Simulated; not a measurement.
# OCN2H6, a composed functional: a self-consistent calculation at fixed positions

Program: an electronic-structure code (development build), plane waves with its own PAW datasets. The system is an isolated atom, molecule or cluster in a periodic box.

## Input

Lengths are in Å, energies in eV and positions fractional. Keys for the starting density, mixing and convergence are left out.

```yaml
crystal:
  lattice:
    - [11.232771, 0.0, 0.0]
    - [0.0, 12.826065, 0.0]
    - [0.0, 0.0, 13.371611]
  atoms:
    - { symbol: O, position: [0.554062957, 0.55588301, 0.507580398] }
    - { symbol: C, position: [0.497656404, 0.571853375, 0.603929534] }
    - { symbol: "N", position: [0.514905454, 0.457991955, 0.478387774] }
    - { symbol: "N", position: [0.595790269, 0.422790375, 0.399516066] }
    - { symbol: H, position: [0.404209731, 0.575455003, 0.592210945] }
    - { symbol: H, position: [0.524916656, 0.646002459, 0.624205166] }
    - { symbol: H, position: [0.522710509, 0.509985364, 0.660445147] }
    - { symbol: H, position: [0.434836902, 0.465292899, 0.453901917] }
    - { symbol: H, position: [0.559330759, 0.353997541, 0.382376392] }
    - { symbol: H, position: [0.577368289, 0.471593448, 0.339554853] }
kpoints:
  mp_grid: { grid: [1, 1, 1], shift: [0.0, 0.0, 0.0] }
magnetization:
  spin_polarized: false
scf:
  occupations: { method: fermi_dirac }
  lower_state_search: "off"
hamiltonian:
  pseudopotentials: { kind: paw }
  xc: { exchange: { pbe: 0.71, slater: 0.29 }, correlation: pbe }
basis:
  ecutwfc: 420
```

## Result

- Free energy: -1658.2035 eV per cell, -165.8203 eV per atom (its zero depends on the PAW datasets)
- Energy extrapolated to zero smearing: -1658.2035 eV per cell
- Valence electrons: 26
- k-points at the start of the run: 1
- Spin: not polarised

Electrons near each atom are the smooth valence density's integral over a sphere (radii in Å: O 0.95, C 1.06, N 1.02, H 0.66). The spheres may overlap, only waves up to 11 Å⁻¹ are summed, and the values aren't ionic charges.

| Atom | Electrons |
|---|---|
| O 1 | 5.93 |
| C 2 | 4.75 |
| N 3 | 5.61 |
| N 4 | 5.42 |
| H 5 | 0.92 |
| H 6 | 0.95 |
| H 7 | 0.82 |
| H 8 | 1.09 |
| H 9 | 1.00 |
| H 10 | 0.94 |

Long-wave Fourier components of the smooth valence density, as its integral over the cell times exp(-iG·r), in electrons:

| h k l | d, Å | Re | Im |
|---|---|---|---|
| 0 0 1 | 13.372 | -22.1 | -0.57 |
| 0 1 0 | 12.826 | -23.0 | 0.28 |
| 1 0 0 | 11.233 | -23.4 | 5.47 |
| 0 1 1 | 9.256 | 15.6 | 0.20 |
| 0 1 -1 | 9.256 | 23.6 | -0.86 |
| 1 0 1 | 8.601 | 22.2 | -4.56 |
| 1 0 -1 | 8.601 | 17.8 | -4.56 |
| 1 1 0 | 8.450 | 21.9 | -5.36 |
| 1 -1 0 | 8.450 | 19.6 | -4.18 |
| 1 1 1 | 7.143 | -16.9 | 3.56 |
| 1 1 -1 | 7.143 | -20.2 | 5.52 |
| 1 -1 1 | 7.143 | -22.4 | 4.35 |
| 1 -1 -1 | 7.143 | -11.6 | 2.54 |
| 0 0 2 | 6.686 | 13.0 | 1.22 |

This state isn't known to be the ground state.
